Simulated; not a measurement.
# Lu4Si4Al2, a composed functional: a self-consistent calculation at fixed positions

Program: an electronic-structure code (development build), plane waves with its own PAW datasets. The cell is strained, with displaced atoms. It was generated, and needn't be a real material.

## Input

Lengths are in Å, energies in eV and positions fractional. Keys for the starting density, mixing and convergence are left out.

```yaml
crystal:
  lattice:
    - [-4.257224, 2.695961, 6.170237]
    - [4.331708, -2.767692, 2.142807]
    - [4.490277, 2.967524, 2.092052]
  atoms:
    - { symbol: Lu, position: [0.388476, 0.088558, 0.71559] }
    - { symbol: Lu, position: [0.889828, 0.597564, 0.718264] }
    - { symbol: Lu, position: [0.103977, 0.396279, 0.298375] }
    - { symbol: Lu, position: [0.597374, 0.900503, 0.271714] }
    - { symbol: Si, position: [0.255894, 0.969122, 0.282513] }
    - { symbol: Si, position: [0.746834, 0.453989, 0.280617] }
    - { symbol: Si, position: [0.258691, 0.517033, 0.727481] }
    - { symbol: Si, position: [0.753629, 0.0452, 0.70502] }
    - { symbol: Al, position: [0.011114, 0.002715, 0.992972] }
    - { symbol: Al, position: [0.49858, 0.49873, 0.000883] }
kpoints:
  mp_grid: { grid: [3, 4, 4], shift: [0.5, 0.5, 0.5] }
magnetization:
  spin_polarized: false
scf:
  occupations: { method: cold, width: 0.1293 }
  lower_state_search: "off"
hamiltonian:
  pseudopotentials: { kind: paw }
  xc: { exchange: rpw86, correlation: lyp }
basis:
  ecutwfc: 420
```

## Result

- Free energy: -62862.2435 eV per cell, -6286.2243 eV per atom (its zero depends on the PAW datasets)
- Energy extrapolated to zero smearing: -62862.2420 eV per cell
- Valence electrons: 122
- k-points at the start of the run: 24
- Spin: not polarised

Electrons near each atom are the smooth valence density's integral over a sphere (radii in Å: Lu 1.40, Si 1.40, Al 1.40). The spheres may overlap, only waves up to 11 Å⁻¹ are summed, and the values aren't ionic charges.

| Atom | Electrons |
|---|---|
| Lu 1 | 22.89 |
| Lu 2 | 22.85 |
| Lu 3 | 22.87 |
| Lu 4 | 22.88 |
| Si 5 | 3.46 |
| Si 6 | 3.47 |
| Si 7 | 3.47 |
| Si 8 | 3.47 |
| Al 9 | 2.10 |
| Al 10 | 2.16 |

Long-wave Fourier components of the smooth valence density, as its integral over the cell times exp(-iG·r), in electrons:

| h k l | d, Å | Re | Im |
|---|---|---|---|
| 1 0 0 | 7.458 | -0.75 | -1.12 |
| 0 0 1 | 4.921 | -16.7 | 0.30 |
| 0 1 1 | 4.826 | 1.10 | 1.83 |
| 1 -1 0 | 4.681 | -23.1 | -0.16 |
| 1 0 1 | 4.582 | -2.42 | 3.39 |
| 0 1 0 | 4.552 | 0.97 | -0.16 |
| 1 -1 -1 | 4.387 | -59.4 | -1.44 |
| 1 1 1 | 3.783 | 14.9 | 0.87 |
| 1 0 -1 | 3.755 | -2.14 | 0.61 |
| 2 0 0 | 3.729 | 13.1 | 1.44 |
| 2 -1 0 | 3.558 | 2.68 | -0.90 |
| 1 1 0 | 3.393 | -70.0 | -4.39 |
| 2 0 1 | 3.335 | -69.6 | -4.30 |
| 2 -1 -1 | 3.212 | -0.08 | -2.15 |

This state isn't known to be the ground state.
